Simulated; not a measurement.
# Ru2Cd2Hg, r2SCAN +U: a self-consistent calculation at fixed positions

Program: an electronic-structure code (development build), plane waves with its own PAW datasets. The cell is a crystal's, with a point defect. It was generated, and needn't be a real material.

## Input

Lengths are in Å, energies in eV and positions fractional. Keys for the starting density, mixing and convergence are left out.

```yaml
crystal:
  lattice:
    - [4.603972, -0.04039, -0.002497]
    - [-0.04039, 4.462473, 0.007683]
    - [-0.002543, 0.007824, 4.568859]
  atoms:
    - { symbol: Ru, position: [0.98699, 0.00158, 0.991374] }
    - { symbol: Ru, position: [0.51431, 0.504727, 0.003846] }
    - { symbol: Cd, position: [0.010737, 0.475168, 0.497208] }
    - { symbol: Cd, position: [0.498344, 0.969276, 0.50583] }
    - { symbol: Hg, position: [0.976531, 0.992988, 0.506899] }
kpoints:
  mp_grid: { grid: [4, 4, 4], shift: [0.5, 0.0, 0.0] }
magnetization:
  spin_polarized: false
scf:
  occupations: { method: methfessel_paxton, width: 0.1363 }
  lower_state_search: "off"
hamiltonian:
  pseudopotentials: { kind: paw }
  xc: r2scan
  hubbard:
    projectors: all-electron-ortho-atomic
    sites: [{ species: Ru, l: d, u_eff: 0.8 }]
basis:
  ecutwfc: 500
```

## Result

- Free energy: -42131.0126 eV per cell, -8426.2025 eV per atom (its zero depends on the PAW datasets)
- Energy extrapolated to zero smearing: -42131.0135 eV per cell
- Valence electrons: 92
- k-points at the start of the run: 32
- Spin: not polarised

Electrons near each atom are the smooth valence density's integral over a sphere (radii in Å: Ru 1.40, Cd 1.40, Hg 1.40). The spheres may overlap, only waves up to 11 Å⁻¹ are summed, and the values aren't ionic charges.

| Atom | Electrons |
|---|---|
| Ru 1 | 15.41 |
| Ru 2 | 14.65 |
| Cd 3 | 19.41 |
| Cd 4 | 19.26 |
| Hg 5 | 20.15 |

Eigenvalues of the Hubbard occupation matrices (for one spin):

- Ru 1 4d: 0.73 0.77 0.80 0.80 0.81
- Ru 2 4d: 0.65 0.75 0.78 0.82 0.85

Long-wave Fourier components of the smooth valence density, as its integral over the cell times exp(-iG·r), in electrons:

| h k l | d, Å | Re | Im |
|---|---|---|---|
| 1 0 0 | 4.603 | 15.9 | 3.28 |
| 0 0 1 | 4.569 | -23.6 | 1.40 |
| 0 1 0 | 4.462 | 15.8 | 1.55 |
| 1 0 -1 | 3.244 | -12.9 | 0.31 |
| 1 0 1 | 3.241 | -13.1 | 1.55 |
| 1 -1 0 | 3.233 | 6.10 | 7.41 |
| 0 1 1 | 3.198 | -13.1 | 1.25 |
| 0 1 -1 | 3.187 | -12.7 | -2.98 |
| 1 1 0 | 3.176 | 5.47 | -2.07 |
| 1 -1 -1 | 2.643 | 30.0 | -6.33 |
| 1 -1 1 | 2.635 | 29.6 | -5.30 |
| 1 1 1 | 2.610 | 29.7 | 1.54 |
| 1 1 -1 | 2.606 | 29.8 | 0.54 |
| 2 0 0 | 2.302 | 44.7 | 1.40 |

This state isn't known to be the ground state.
